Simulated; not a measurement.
# Ce8Au8Pb3, PBE: a self-consistent calculation at fixed positions

Program: an electronic-structure code (development build), plane waves with its own PAW datasets. The cell is a crystal's, with a point defect. It was generated, and needn't be a real material.

## Input

Lengths are in Å, energies in eV and positions fractional. Keys for the starting density, mixing and convergence are left out.

```yaml
crystal:
  lattice:
    - [8.038195, -0.029169, 0.027786]
    - [-0.029169, 7.891719, -0.099841]
    - [0.027162, -0.097597, 7.869146]
  atoms:
    - { symbol: Ce, position: [0.183206, 0.686325, 0.251693], spin: 1.0 }
    - { symbol: Ce, position: [0.193388, 0.68376, 0.745663], spin: 1.0 }
    - { symbol: Ce, position: [0.326036, 0.185354, 0.244514], spin: 1.0 }
    - { symbol: Ce, position: [0.32319, 0.189118, 0.763661], spin: 1.0 }
    - { symbol: Ce, position: [0.817899, 0.326967, 0.238737], spin: 1.0 }
    - { symbol: Ce, position: [0.825007, 0.3138, 0.749041], spin: 1.0 }
    - { symbol: Ce, position: [0.668667, 0.815819, 0.247553], spin: 1.0 }
    - { symbol: Ce, position: [0.672006, 0.839887, 0.767761], spin: 1.0 }
    - { symbol: Au, position: [0.368784, 0.872852, 0.995091] }
    - { symbol: Au, position: [0.376544, 0.874082, 0.487743] }
    - { symbol: Au, position: [0.122206, 0.362258, 0.002888] }
    - { symbol: Au, position: [0.126226, 0.375397, 0.492174] }
    - { symbol: Au, position: [0.627095, 0.126995, 0.001667] }
    - { symbol: Au, position: [0.630632, 0.132766, 0.512721] }
    - { symbol: Au, position: [0.869233, 0.614294, 0.996037] }
    - { symbol: Au, position: [0.868457, 0.622149, 0.49847] }
    - { symbol: Pb, position: [0.993777, 0.997895, 0.998801] }
    - { symbol: Pb, position: [0.995759, 0.010802, 0.490889] }
    - { symbol: Pb, position: [0.49539, 0.50109, 0.011865] }
kpoints:
  mp_grid: { grid: [3, 3, 3], shift: [0.0, 0.0, 0.0] }
magnetization:
  spin_polarized: true
scf:
  occupations: { method: fermi_dirac }
hamiltonian:
  pseudopotentials: { kind: paw }
  xc: pbe
basis:
  ecutwfc: 420
```

## Result

- Free energy: -193529.9951 eV per cell, -10185.7892 eV per atom (its zero depends on the PAW datasets)
- Energy extrapolated to zero smearing: -193529.1267 eV per cell
- Valence electrons: 290
- k-points at the start of the run: 14
- Spin: collinear

Electrons near each atom are the smooth valence density's integral over a sphere (radii in Å: Ce 1.40, Au 1.40, Pb 1.40). The spheres may overlap, only waves up to 11 Å⁻¹ are summed, and the values aren't ionic charges. The spin moments are the program's own, from other spheres that don't overlap.

| Atom | Electrons | Spin moment, μB |
|---|---|---|
| Ce 1 | 9.36 | 0.74 |
| Ce 2 | 9.34 | 0.80 |
| Ce 3 | 9.35 | 0.76 |
| Ce 4 | 9.35 | 0.75 |
| Ce 5 | 9.36 | 0.72 |
| Ce 6 | 9.38 | 0.69 |
| Ce 7 | 9.34 | 0.78 |
| Ce 8 | 9.35 | 0.77 |
| Au 9 | 18.01 | 0.00 |
| Au 10 | 17.96 | 0.00 |
| Au 11 | 18.00 | 0.00 |
| Au 12 | 17.94 | 0.00 |
| Au 13 | 18.03 | 0.00 |
| Au 14 | 17.95 | 0.00 |
| Au 15 | 17.95 | 0.00 |
| Au 16 | 17.89 | 0.00 |
| Pb 17 | 12.10 | -0.01 |
| Pb 18 | 12.08 | -0.02 |
| Pb 19 | 12.14 | -0.01 |

Long-wave Fourier components of the smooth valence density, as its integral over the cell times exp(-iG·r), in electrons:

| h k l | d, Å | Re | Im |
|---|---|---|---|
| 1 0 0 | 8.038 | 10.3 | 0.97 |
| 0 1 0 | 7.890 | 12.1 | -3.71 |
| 0 0 1 | 7.867 | 15.5 | -2.15 |
| 1 -1 0 | 5.651 | -44.5 | 3.20 |
| 0 1 -1 | 5.642 | -11.2 | -3.46 |
| 1 0 1 | 5.641 | -13.7 | -0.26 |
| 1 1 0 | 5.610 | -40.2 | -3.78 |
| 1 0 -1 | 5.603 | -9.66 | 0.47 |
| 0 1 1 | 5.503 | -8.03 | 1.67 |
| 1 -1 1 | 4.640 | 10.4 | -3.00 |
| 1 1 -1 | 4.596 | 11.7 | -1.70 |
| 1 -1 -1 | 4.541 | 12.1 | 1.64 |
| 1 1 1 | 4.540 | 5.55 | -1.32 |
| 2 0 0 | 4.019 | -8.63 | 2.41 |

This state isn't known to be the ground state. An open f shell has many self-consistent states, and a run often ends in a higher one.
